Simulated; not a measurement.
# RbHgF3, Hartree-Fock: a self-consistent calculation at fixed positions

Program: an electronic-structure code (development build), plane waves with its own PAW datasets. The cell is strained, with displaced atoms. It was generated, and needn't be a real material.

## Input

Lengths are in Å, energies in eV and positions fractional. Keys for the starting density, mixing and convergence are left out.

```yaml
crystal:
  lattice:
    - [4.46038, -0.133539, 0.027233]
    - [-0.133539, 4.493855, 0.054121]
    - [0.027233, 0.054121, 4.282727]
  atoms:
    - { symbol: Rb, position: [0.986729, 0.997442, 0.003622] }
    - { symbol: Hg, position: [0.518205, 0.520732, 0.502995] }
    - { symbol: F, position: [0.00353, 0.502023, 0.503615] }
    - { symbol: F, position: [0.491446, 0.98743, 0.502977] }
    - { symbol: F, position: [0.520963, 0.503121, 0.996544] }
kpoints:
  mp_grid: { grid: [3, 3, 3], shift: [0, 0, 0] }
magnetization:
  spin_polarized: false
scf:
  occupations: { method: fermi_dirac, width: 0.0219 }
hamiltonian:
  pseudopotentials: { kind: paw }
  xc: hf
basis:
  ecutwfc: 420
```

## Result

The hybrid ran on the mesh above. Its free energy and density were then corrected to a 4×4×4 mesh, by adding the change that a PBE run showed between the two meshes.

- Free energy: -19309.8660 eV per cell, -3861.9732 eV per atom (its zero depends on the PAW datasets)
- Valence electrons: 50
- k-points at the start of the run: 14
- Spin: not polarised

Electrons near each atom are the smooth valence density's integral over a sphere (radii in Å: Rb 1.40, Hg 1.40, F 0.96). The spheres may overlap, only waves up to 11 Å⁻¹ are summed, and the values aren't ionic charges.

| Atom | Electrons |
|---|---|
| Rb 1 | 7.44 |
| Hg 2 | 18.51 |
| F 3 | 6.84 |
| F 4 | 6.85 |
| F 5 | 6.86 |

Long-wave Fourier components of the smooth valence density, as the integral over the cell of the density times exp(-iG·r), in electrons:

| h k l | d, Å | Re | Im |
|---|---|---|---|
| 0 1 0 | 4.487 | -16.1 | 2.85 |
| 1 0 0 | 4.454 | -16.0 | 2.65 |
| 0 0 1 | 4.282 | -16.0 | 0.56 |
| 1 -1 0 | 3.260 | 12.0 | 0.06 |
| 0 1 1 | 3.137 | 11.5 | -2.51 |
| 1 0 1 | 3.108 | 11.4 | -0.35 |
| 1 1 0 | 3.071 | 10.9 | -4.07 |
| 1 0 -1 | 3.066 | 11.3 | 0.52 |
| 0 1 -1 | 3.059 | 11.3 | -1.51 |
| 1 -1 -1 | 2.604 | 7.70 | -0.72 |
| 1 -1 1 | 2.583 | 7.67 | -0.67 |
| 1 1 1 | 2.527 | 7.84 | 2.67 |
| 1 1 -1 | 2.464 | 7.51 | 2.55 |
| 0 2 0 | 2.243 | 25.2 | -1.92 |

This state isn't known to be the ground state.
